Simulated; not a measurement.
# Si2Mg6, a composed functional: a self-consistent calculation at fixed positions

Program: an electronic-structure code (development build), plane waves with its own PAW datasets. The cell is a known structure type with other elements put in, at an estimated volume. It was generated, and needn't be a real material.

## Input

Lengths are in Å, energies in eV and positions fractional. Keys for the starting density, mixing and convergence are left out.

```yaml
crystal:
  lattice:
    - [6.141682, 0.0, 0.0]
    - [-3.070841, 5.318855, 0.0]
    - [0.0, 0.0, 4.936306]
  atoms:
    - { symbol: Si, position: [0.3333, 0.6667, 0.25] }
    - { symbol: Si, position: [0.6666, 0.3333, 0.75] }
    - { symbol: Mg, position: [0.833, 0.666, 0.25] }
    - { symbol: Mg, position: [0.167, 0.833, 0.75] }
    - { symbol: Mg, position: [0.334, 0.167, 0.25] }
    - { symbol: Mg, position: [0.167, 0.334, 0.75] }
    - { symbol: Mg, position: [0.833, 0.167, 0.25] }
    - { symbol: Mg, position: [0.666, 0.833, 0.75] }
kpoints:
  mp_grid: { grid: [2, 2, 3], shift: [0, 0, 0] }
magnetization:
  spin_polarized: false
scf:
  occupations: { method: gaussian, width: 0.0182 }
hamiltonian:
  pseudopotentials: { kind: paw }
  xc: { preset: r2scan0, exx: 0.397 }
basis:
  ecutwfc: 500
```

## Result

The hybrid ran on the mesh above. Its free energy and density were then corrected to a 4×4×4 mesh, by adding the change that an r2SCAN run showed between the two meshes.

- Free energy: -12833.5550 eV per cell, -1604.1944 eV per atom (its zero depends on the PAW datasets)
- Valence electrons: 68
- k-points at the start of the run: 6
- Spin: not polarised

Electrons near each atom are the smooth valence density's integral over a sphere (radii in Å: Si 1.40, Mg 1.40). The spheres may overlap, only waves up to 11 Å⁻¹ are summed, and the values aren't ionic charges.

| Atom | Electrons |
|---|---|
| Si 1 | 3.06 |
| Si 2 | 3.06 |
| Mg 3 | 8.90 |
| Mg 4 | 8.90 |
| Mg 5 | 8.90 |
| Mg 6 | 8.90 |
| Mg 7 | 8.90 |
| Mg 8 | 8.90 |

Long-wave Fourier components of the smooth valence density, as its integral over the cell times exp(-iG·r), in electrons:

| h k l | d, Å | Re | Im |
|---|---|---|---|
| 0 1 0 | 5.319 | 5.86 | 0.00 |
| 1 0 0 | 5.319 | 5.86 | 0.00 |
| 1 -1 0 | 5.319 | 5.86 | 0.00 |
| 0 1 1 | 3.618 | -10.4 | 0.00 |
| 0 1 -1 | 3.618 | 10.4 | 0.00 |
| 1 0 1 | 3.618 | 10.4 | 0.00 |
| 1 0 -1 | 3.618 | -10.4 | 0.00 |
| 1 -1 1 | 3.618 | -10.4 | 0.00 |
| 1 -1 -1 | 3.618 | 10.4 | 0.00 |
| 1 1 0 | 3.071 | -11.9 | 0.00 |
| 1 -2 0 | 3.071 | -11.9 | 0.00 |
| 2 -1 0 | 3.071 | -11.9 | 0.00 |
| 0 2 0 | 2.659 | -20.6 | 0.00 |
| 2 0 0 | 2.659 | -20.6 | 0.00 |

This state isn't known to be the ground state.
